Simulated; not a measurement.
# Rb2O2I2, PBE: a self-consistent calculation at fixed positions

Program: an electronic-structure code (development build), plane waves with its own PAW datasets. The cell is a known structure type with other elements put in, then strained and with its atoms displaced. It was generated, and needn't be a real material.

## Input

Lengths are in Å, energies in eV and positions fractional. Keys for the starting density, mixing and convergence are left out.

```yaml
crystal:
  lattice:
    - [4.105466, 0.002575, -0.001033]
    - [0.002575, 4.093182, -0.011291]
    - [-0.002366, -0.025866, 9.360162]
  atoms:
    - { symbol: Rb, position: [0.965103, 0.480537, 0.145561] }
    - { symbol: Rb, position: [0.526962, 0.985895, 0.854053] }
    - { symbol: O, position: [0.025314, 0.010664, 0.013631] }
    - { symbol: O, position: [0.458177, 0.521972, 0.978068] }
    - { symbol: I, position: [0.064182, 0.529487, 0.658877] }
    - { symbol: I, position: [0.522816, 0.014017, 0.30799] }
kpoints:
  mp_grid: { grid: [5, 5, 2], shift: [0.5, 0.0, 0.0] }
magnetization:
  spin_polarized: false
scf:
  occupations: { method: fermi_dirac }
  lower_state_search: "off"
hamiltonian:
  pseudopotentials: { kind: paw }
  xc: pbe
basis:
  ecutwfc: 420
```

## Result

- Free energy: -22688.7998 eV per cell, -3781.4666 eV per atom (its zero depends on the PAW datasets)
- Energy extrapolated to zero smearing: -22688.5930 eV per cell
- Valence electrons: 64
- k-points at the start of the run: 26
- Spin: not polarised

Electrons near each atom are the smooth valence density's integral over a sphere (radii in Å: Rb 1.40, O 0.95, I 1.40). The spheres may overlap, only waves up to 11 Å⁻¹ are summed, and the values aren't ionic charges.

| Atom | Electrons |
|---|---|
| Rb 1 | 7.65 |
| Rb 2 | 7.65 |
| O 3 | 5.36 |
| O 4 | 5.36 |
| I 5 | 14.98 |
| I 6 | 15.01 |

Long-wave Fourier components of the smooth valence density, as its integral over the cell times exp(-iG·r), in electrons:

| h k l | d, Å | Re | Im |
|---|---|---|---|
| 0 0 1 | 9.360 | 7.26 | -1.18 |
| 0 0 2 | 4.680 | -8.33 | -2.74 |
| 1 0 0 | 4.106 | -0.82 | -3.07 |
| 0 1 0 | 4.093 | 0.22 | 1.38 |
| 1 0 -1 | 3.760 | -7.46 | -9.72 |
| 1 0 1 | 3.759 | 4.23 | 11.9 |
| 0 1 -1 | 3.758 | 6.00 | 13.0 |
| 0 1 1 | 3.743 | -1.63 | -14.2 |
| 0 0 3 | 3.120 | 19.9 | 6.95 |
| 0 1 -2 | 3.090 | -4.66 | -22.2 |
| 1 0 -2 | 3.087 | 8.22 | 23.9 |
| 1 0 2 | 3.086 | -0.34 | -27.3 |
| 0 1 2 | 3.073 | -2.09 | 22.5 |
| 1 1 0 | 2.901 | -16.9 | 6.26 |

This state isn't known to be the ground state.
